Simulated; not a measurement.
# Ca2TlMg, PBE: a self-consistent calculation at fixed positions

Program: an electronic-structure code (development build), plane waves with its own PAW datasets. The cell is a known structure type with other elements put in, then strained and with its atoms displaced. It was generated, and needn't be a real material.

## Input

Lengths are in Å, energies in eV and positions fractional. Keys for the starting density, mixing and convergence are left out.

```yaml
crystal:
  lattice:
    - [-0.026549, 3.690885, 3.675491]
    - [3.67419, -0.018302, 3.667245]
    - [3.672923, 3.681372, -0.017035]
  atoms:
    - { symbol: Ca, position: [0.29101, 0.207051, 0.263279] }
    - { symbol: Ca, position: [0.78385, 0.771657, 0.729702] }
    - { symbol: Tl, position: [0.505444, 0.509831, 0.500409] }
    - { symbol: Mg, position: [0.011238, 0.959358, 0.928296] }
kpoints:
  mp_grid: { grid: [4, 4, 4], shift: [0.0, 0.5, 0.0] }
magnetization:
  spin_polarized: false
scf:
  occupations: { method: fermi_dirac }
  lower_state_search: "off"
hamiltonian:
  pseudopotentials: { kind: paw }
  xc: pbe
basis:
  ecutwfc: 420
```

## Result

- Free energy: -17001.7210 eV per cell, -4250.4302 eV per atom (its zero depends on the PAW datasets)
- Energy extrapolated to zero smearing: -17001.6866 eV per cell
- Valence electrons: 43
- k-points at the start of the run: 32
- Spin: not polarised

Electrons near each atom are the smooth valence density's integral over a sphere (radii in Å: Ca 1.40, Tl 1.40, Mg 1.40). The spheres may overlap, only waves up to 11 Å⁻¹ are summed, and the values aren't ionic charges.

| Atom | Electrons |
|---|---|
| Ca 1 | 8.55 |
| Ca 2 | 8.56 |
| Tl 3 | 11.45 |
| Mg 4 | 9.02 |

Long-wave Fourier components of the smooth valence density, as its integral over the cell times exp(-iG·r), in electrons:

| h k l | d, Å | Re | Im |
|---|---|---|---|
| 1 0 0 | 4.275 | -1.55 | -0.17 |
| 0 1 0 | 4.262 | 1.44 | 2.83 |
| 0 0 1 | 4.260 | -3.54 | 3.55 |
| 1 1 1 | 4.234 | -3.81 | 5.93 |
| 1 0 1 | 3.695 | 2.96 | 5.34 |
| 0 1 1 | 3.687 | 1.37 | 3.33 |
| 1 1 0 | 3.680 | 3.34 | 2.77 |
| 1 -1 0 | 2.620 | 21.3 | -4.83 |
| 1 0 -1 | 2.613 | 21.0 | -5.98 |
| 0 1 -1 | 2.611 | 21.7 | -1.24 |
| 2 1 1 | 2.604 | 20.4 | -0.85 |
| 1 1 2 | 2.600 | 18.5 | 4.05 |
| 1 2 1 | 2.595 | 19.2 | 3.51 |
| 1 -1 1 | 2.232 | -1.04 | 1.36 |

This state isn't known to be the ground state.
